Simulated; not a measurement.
# Ru4S8, PBE: a self-consistent calculation at fixed positions

Program: an electronic-structure code (development build), plane waves with its own PAW datasets. The cell is a known structure type with other elements put in, then strained and with its atoms displaced. It was generated, and needn't be a real material.

## Input

Lengths are in Å, energies in eV and positions fractional. Keys for the starting density, mixing and convergence are left out.

```yaml
crystal:
  lattice:
    - [5.699496, -0.000236, 0.083889]
    - [-0.000236, 5.601374, -0.029928]
    - [0.083889, -0.029928, 5.523808]
  atoms:
    - { symbol: Ru, position: [0.991174, 0.015515, 0.043495] }
    - { symbol: Ru, position: [0.485644, 0.020111, 0.490275] }
    - { symbol: Ru, position: [0.491955, 0.484888, 0.938269] }
    - { symbol: Ru, position: [0.953005, 0.503255, 0.476762] }
    - { symbol: S, position: [0.367988, 0.40915, 0.371709] }
    - { symbol: S, position: [0.125035, 0.634749, 0.900361] }
    - { symbol: S, position: [0.893913, 0.092639, 0.6637] }
    - { symbol: S, position: [0.668314, 0.869242, 0.160432] }
    - { symbol: S, position: [0.62284, 0.620937, 0.622059] }
    - { symbol: S, position: [0.925489, 0.386131, 0.145719] }
    - { symbol: S, position: [0.14115, 0.884951, 0.383582] }
    - { symbol: S, position: [0.403505, 0.087345, 0.906885] }
kpoints:
  mp_grid: { grid: [3, 3, 3], shift: [0.0, 0.5, 0.5] }
magnetization:
  spin_polarized: false
scf:
  occupations: { method: fermi_dirac }
  lower_state_search: "off"
hamiltonian:
  pseudopotentials: { kind: paw }
  xc: pbe
basis:
  ecutwfc: 420
```

## Result

- Free energy: -30731.4904 eV per cell, -2560.9575 eV per atom (its zero depends on the PAW datasets)
- Energy extrapolated to zero smearing: -30731.4366 eV per cell
- Valence electrons: 112
- k-points at the start of the run: 14
- Spin: not polarised

Electrons near each atom are the smooth valence density's integral over a sphere (radii in Å: Ru 1.40, S 1.32). The spheres may overlap, only waves up to 11 Å⁻¹ are summed, and the values aren't ionic charges.

| Atom | Electrons |
|---|---|
| Ru 1 | 16.06 |
| Ru 2 | 15.57 |
| Ru 3 | 15.64 |
| Ru 4 | 15.93 |
| S 5 | 5.47 |
| S 6 | 5.56 |
| S 7 | 5.49 |
| S 8 | 5.75 |
| S 9 | 6.07 |
| S 10 | 6.22 |
| S 11 | 5.72 |
| S 12 | 5.54 |

Long-wave Fourier components of the smooth valence density, as its integral over the cell times exp(-iG·r), in electrons:

| h k l | d, Å | Re | Im |
|---|---|---|---|
| 1 0 0 | 5.698 | 0.85 | 2.11 |
| 0 1 0 | 5.601 | 0.52 | -1.53 |
| 0 0 1 | 5.522 | -0.85 | -2.91 |
| 1 0 1 | 4.026 | 2.04 | -11.4 |
| 1 1 0 | 3.995 | -0.05 | -0.99 |
| 1 -1 0 | 3.994 | 1.42 | -3.41 |
| 0 1 -1 | 3.954 | 1.14 | 3.56 |
| 0 1 1 | 3.911 | 1.18 | -6.51 |
| 1 0 -1 | 3.907 | 1.98 | 6.47 |
| 1 -1 1 | 3.281 | 31.1 | 9.60 |
| 1 1 1 | 3.257 | 30.4 | 9.96 |
| 1 1 -1 | 3.216 | 31.6 | -0.51 |
| 1 -1 -1 | 3.193 | 29.2 | 3.03 |
| 2 0 0 | 2.849 | 35.9 | 8.65 |

This state isn't known to be the ground state.
